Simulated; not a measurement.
# In2Te4K2, r2SCAN: a self-consistent calculation at fixed positions

Program: an electronic-structure code (development build), plane waves with its own PAW datasets. The cell is strained, with displaced atoms. It was generated, and needn't be a real material.

## Input

Lengths are in Å, energies in eV and positions fractional. Keys for the starting density, mixing and convergence are left out.

```yaml
crystal:
  lattice:
    - [-4.210448, 4.202121, 3.670464]
    - [4.203096, -4.217028, 3.679173]
    - [4.276012, 4.282591, -3.68765]
  atoms:
    - { symbol: In, position: [0.70428, 0.210691, 0.448693] }
    - { symbol: In, position: [0.225202, 0.718632, 0.484019] }
    - { symbol: Te, position: [0.690346, 0.189056, 0.873809] }
    - { symbol: Te, position: [0.196034, 0.350157, 0.49102] }
    - { symbol: Te, position: [0.293048, 0.845079, 0.15097] }
    - { symbol: Te, position: [0.840342, 0.681726, 0.461386] }
    - { symbol: K, position: [0.244496, 0.305515, 0.998522] }
    - { symbol: K, position: [0.736346, 0.738748, 0.978074] }
kpoints:
  mp_grid: { grid: [3, 3, 3], shift: [0.5, 0.5, 0.5] }
magnetization:
  spin_polarized: false
scf:
  occupations: { method: fermi_dirac }
  lower_state_search: "off"
hamiltonian:
  pseudopotentials: { kind: paw }
  xc: r2scan
basis:
  ecutwfc: 500
```

## Result

- Free energy: -42293.4524 eV per cell, -5286.6815 eV per atom (its zero depends on the PAW datasets)
- Energy extrapolated to zero smearing: -42293.4522 eV per cell
- Valence electrons: 108
- k-points at the start of the run: 14
- Spin: not polarised

Electrons near each atom are the smooth valence density's integral over a sphere (radii in Å: In 1.40, Te 1.40, K 1.40). The spheres may overlap, only waves up to 11 Å⁻¹ are summed, and the values aren't ionic charges.

| Atom | Electrons |
|---|---|
| In 1 | 11.40 |
| In 2 | 11.62 |
| Te 3 | 14.11 |
| Te 4 | 14.24 |
| Te 5 | 14.26 |
| Te 6 | 14.24 |
| K 7 | 7.84 |
| K 8 | 7.84 |

Long-wave Fourier components of the smooth valence density, as the integral over the cell of the density times exp(-iG·r), in electrons:

| h k l | d, Å | Re | Im |
|---|---|---|---|
| 0 0 1 | 6.044 | -16.0 | -8.89 |
| 1 -1 0 | 5.951 | -19.1 | -1.63 |
| 0 1 -1 | 5.566 | 0.79 | -2.14 |
| 1 0 -1 | 5.559 | 0.01 | 5.51 |
| 0 1 0 | 5.548 | -3.39 | 0.51 |
| 1 0 0 | 5.544 | 1.45 | -2.08 |
| 1 -1 1 | 4.242 | -2.59 | 3.82 |
| 1 -1 -1 | 4.239 | 7.83 | -3.35 |
| 1 1 -1 | 3.675 | 14.4 | -9.69 |
| 0 1 -2 | 3.394 | -30.3 | 2.67 |
| 1 0 -2 | 3.392 | 35.2 | -1.34 |
| 0 1 1 | 3.382 | 27.1 | -3.92 |
| 1 0 1 | 3.381 | -25.1 | 1.35 |
| 1 -2 1 | 3.358 | 18.9 | 4.24 |

This state isn't known to be the ground state.
